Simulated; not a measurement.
# Tb2Cl3O3H4, PBE: a self-consistent calculation at fixed positions

Program: an electronic-structure code (development build), plane waves with its own PAW datasets. The cell is a crystal's, with a point defect. It was generated, and needn't be a real material.

## Input

Lengths are in Å, energies in eV and positions fractional. Keys for the starting density, mixing and convergence are left out.

```yaml
crystal:
  lattice:
    - [6.656025, -0.024029, -0.011285]
    - [-0.014487, 3.821216, -0.08806]
    - [-2.508536, -0.139297, 6.574181]
  atoms:
    - { symbol: Tb, position: [0.309032, 0.246311, 0.129689] }
    - { symbol: Tb, position: [0.714381, 0.774012, 0.870817] }
    - { symbol: Cl, position: [0.239972, 0.761616, 0.449214] }
    - { symbol: Cl, position: [0.748102, 0.19707, 0.570819] }
    - { symbol: Cl, position: [0.110692, 0.753502, 0.912463] }
    - { symbol: O, position: [0.907217, 0.237882, 0.081019] }
    - { symbol: H, position: [0.120894, 0.783974, 0.77472] }
    - { symbol: H, position: [0.877264, 0.238019, 0.221383] }
    - { symbol: O, position: [0.560289, 0.729905, 0.190517] }
    - { symbol: O, position: [0.44856, 0.24776, 0.84014] }
    - { symbol: H, position: [0.69643, 0.757351, 0.315249] }
    - { symbol: H, position: [0.32389, 0.273871, 0.69557] }
kpoints:
  mp_grid: { grid: [3, 5, 3], shift: [0.0, 0.0, 0.0] }
magnetization:
  spin_polarized: false
scf:
  occupations: { method: fermi_dirac }
  lower_state_search: "off"
hamiltonian:
  pseudopotentials: { kind: paw }
  xc: pbe
basis:
  ecutwfc: 420
```

## Result

- Free energy: -24889.7000 eV per cell, -2074.1417 eV per atom (its zero depends on the PAW datasets)
- Energy extrapolated to zero smearing: -24888.8538 eV per cell
- Valence electrons: 81
- k-points at the start of the run: 23
- Spin: not polarised

Electrons near each atom are the smooth valence density's integral over a sphere (radii in Å: Tb 1.40, Cl 1.28, O 0.95, H 0.66). The spheres may overlap, only waves up to 11 Å⁻¹ are summed, and the values aren't ionic charges.

| Atom | Electrons |
|---|---|
| Tb 1 | 16.89 |
| Tb 2 | 16.79 |
| Cl 3 | 6.20 |
| Cl 4 | 6.24 |
| Cl 5 | 6.87 |
| O 6 | 5.75 |
| H 7 | 1.23 |
| H 8 | 0.80 |
| O 9 | 5.78 |
| O 10 | 5.73 |
| H 11 | 0.94 |
| H 12 | 0.83 |

Long-wave Fourier components of the smooth valence density, as its integral over the cell times exp(-iG·r), in electrons:

| h k l | d, Å | Re | Im |
|---|---|---|---|
| 0 0 1 | 6.565 | 26.4 | 0.51 |
| 1 0 0 | 6.213 | -10.2 | 0.41 |
| 1 0 -1 | 5.632 | 13.9 | -1.57 |
| 1 0 1 | 3.872 | -17.5 | 1.74 |
| 0 1 0 | 3.818 | 4.27 | -0.53 |
| 1 0 -2 | 3.459 | 20.7 | -1.38 |
| 0 1 -1 | 3.368 | 11.4 | -4.36 |
| 2 0 -1 | 3.303 | -9.70 | 6.02 |
| 1 -1 0 | 3.287 | 14.7 | 1.20 |
| 0 0 2 | 3.282 | 1.25 | -0.19 |
| 0 1 1 | 3.237 | -10.6 | -0.14 |
| 1 1 0 | 3.220 | -13.6 | 3.64 |
| 1 1 -1 | 3.187 | -9.85 | 1.19 |
| 1 -1 -1 | 3.134 | 14.2 | 0.72 |

This state isn't known to be the ground state.
